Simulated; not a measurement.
# SrAg4Si2, a composed functional: a self-consistent calculation at fixed positions

Program: an electronic-structure code (development build), plane waves with its own PAW datasets. The cell is a known structure type with other elements put in, at an estimated volume. It was generated, and needn't be a real material.

## Input

Lengths are in Å, energies in eV and positions fractional. Keys for the starting density, mixing and convergence are left out.

```yaml
crystal:
  lattice:
    - [4.513093, 0.0, 0.0]
    - [-2.256547, 3.908456, 0.0]
    - [0.0, -2.605634, 7.942945]
  atoms:
    - { symbol: Sr, position: [0.0, 0.0, 0.0] }
    - { symbol: Ag, position: [0.14193, 0.28386, 0.42579] }
    - { symbol: Ag, position: [0.85807, 0.71614, 0.57421] }
    - { symbol: Ag, position: [0.43502, 0.87004, 0.30506] }
    - { symbol: Ag, position: [0.56498, 0.12996, 0.69494] }
    - { symbol: Si, position: [0.25457, 0.50914, 0.76371] }
    - { symbol: Si, position: [0.74543, 0.49086, 0.23629] }
kpoints:
  mp_grid: { grid: [3, 3, 1], shift: [0, 0, 0] }
magnetization:
  spin_polarized: false
scf:
  occupations: { method: fermi_dirac }
hamiltonian:
  pseudopotentials: { kind: paw }
  xc:
    exchange: pbe
    correlation: pbe
    exx: { coeff: 0.48, omega: 0.236 }
basis:
  ecutwfc: 420
```

## Result

The hybrid ran on the mesh above. Its free energy and density were then corrected to a 5×5×3 mesh, by adding the change that a PBE run showed between the two meshes.

- Free energy: -35210.2859 eV per cell, -5030.0408 eV per atom (its zero depends on the PAW datasets)
- Valence electrons: 94
- k-points at the start of the run: 4
- Spin: not polarised

Electrons near each atom are the smooth valence density's integral over a sphere (radii in Å: Sr 1.40, Ag 1.40, Si 1.40). The spheres may overlap, only waves up to 11 Å⁻¹ are summed, and the values aren't ionic charges.

| Atom | Electrons |
|---|---|
| Sr 1 | 8.03 |
| Ag 2 | 18.18 |
| Ag 3 | 18.18 |
| Ag 4 | 18.19 |
| Ag 5 | 18.19 |
| Si 6 | 3.14 |
| Si 7 | 3.14 |

Long-wave Fourier components of the smooth valence density, as its integral over the cell times exp(-iG·r), in electrons:

| h k l | d, Å | Re | Im |
|---|---|---|---|
| 0 0 1 | 7.943 | -34.6 | 0.00 |
| 0 0 2 | 3.971 | -2.85 | 0.00 |
| 0 1 -1 | 3.857 | -2.71 | 0.00 |
| 1 0 0 | 3.857 | -2.71 | 0.00 |
| 1 -1 0 | 3.857 | -2.71 | 0.00 |
| 0 1 0 | 3.714 | 15.9 | 0.00 |
| 1 0 -1 | 3.714 | 15.9 | 0.00 |
| 1 -1 1 | 3.714 | 15.9 | 0.00 |
| 0 1 -2 | 3.268 | -18.5 | 0.00 |
| 1 0 1 | 3.268 | -18.5 | 0.00 |
| 1 -1 -1 | 3.268 | -18.5 | 0.00 |
| 0 1 1 | 3.022 | 9.40 | 0.00 |
| 1 0 -2 | 3.022 | 9.41 | 0.00 |
| 1 -1 2 | 3.022 | 9.41 | 0.00 |

This state isn't known to be the ground state.
